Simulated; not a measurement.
# Cs2YCl5Na, PBE: a self-consistent calculation at fixed positions

Program: an electronic-structure code (development build), plane waves with its own PAW datasets. The cell is a crystal's, with a point defect. It was generated, and needn't be a real material.

## Input

Lengths are in Å, energies in eV and positions fractional. Keys for the starting density, mixing and convergence are left out.

```yaml
crystal:
  lattice:
    - [0.088666, 5.271804, 5.145866]
    - [5.382902, -0.004993, 5.239525]
    - [5.283605, 5.266167, 0.094304]
  atoms:
    - { symbol: Cs, position: [0.250461, 0.218019, 0.256295] }
    - { symbol: Cs, position: [0.733464, 0.697687, 0.790195] }
    - { symbol: "Y", position: [0.951522, 0.029474, 0.999147] }
    - { symbol: Cl, position: [0.705464, 0.291617, 0.230001] }
    - { symbol: Cl, position: [0.247414, 0.770784, 0.760499] }
    - { symbol: Cl, position: [0.756648, 0.315372, 0.733269] }
    - { symbol: Cl, position: [0.28336, 0.249766, 0.687942] }
    - { symbol: Cl, position: [0.711028, 0.754674, 0.30773] }
    - { symbol: Na, position: [0.519444, 0.47325, 0.506237] }
kpoints:
  mp_grid: { grid: [3, 3, 3], shift: [0.5, 0.0, 0.0] }
magnetization:
  spin_polarized: false
scf:
  occupations: { method: fermi_dirac }
  lower_state_search: "off"
hamiltonian:
  pseudopotentials: { kind: paw }
  xc: pbe
basis:
  ecutwfc: 420
```

## Result

- Free energy: -22089.8251 eV per cell, -2454.4250 eV per atom (its zero depends on the PAW datasets)
- Energy extrapolated to zero smearing: -22089.7696 eV per cell
- Valence electrons: 73
- k-points at the start of the run: 14
- Spin: not polarised

Electrons near each atom are the smooth valence density's integral over a sphere (radii in Å: Cs 1.40, Y 1.40, Cl 1.28, Na 1.40). The spheres may overlap, only waves up to 11 Å⁻¹ are summed, and the values aren't ionic charges.

| Atom | Electrons |
|---|---|
| Cs 1 | 6.69 |
| Cs 2 | 6.71 |
| Y 3 | 8.86 |
| Cl 4 | 6.29 |
| Cl 5 | 6.24 |
| Cl 6 | 6.33 |
| Cl 7 | 6.25 |
| Cl 8 | 6.26 |
| Na 9 | 8.54 |

Long-wave Fourier components of the smooth valence density, as its integral over the cell times exp(-iG·r), in electrons:

| h k l | d, Å | Re | Im |
|---|---|---|---|
| 0 1 0 | 6.120 | -3.20 | -8.50 |
| 1 1 1 | 6.112 | 6.67 | 6.54 |
| 1 0 0 | 5.974 | -4.46 | 9.07 |
| 0 0 1 | 5.966 | -1.94 | 6.08 |
| 0 1 1 | 5.286 | 8.58 | -1.72 |
| 1 0 1 | 5.271 | 20.0 | 4.29 |
| 1 1 0 | 5.143 | 9.83 | -5.41 |
| 1 2 1 | 3.755 | 6.74 | 3.21 |
| 1 -1 0 | 3.736 | 17.1 | -5.29 |
| 1 1 2 | 3.729 | 16.6 | 2.06 |
| 2 1 1 | 3.682 | 16.4 | 6.19 |
| 0 1 -1 | 3.681 | 17.1 | 4.08 |
| 1 0 -1 | 3.622 | 9.33 | 1.16 |
| 0 2 1 | 3.213 | -0.38 | -7.10 |

This state isn't known to be the ground state.
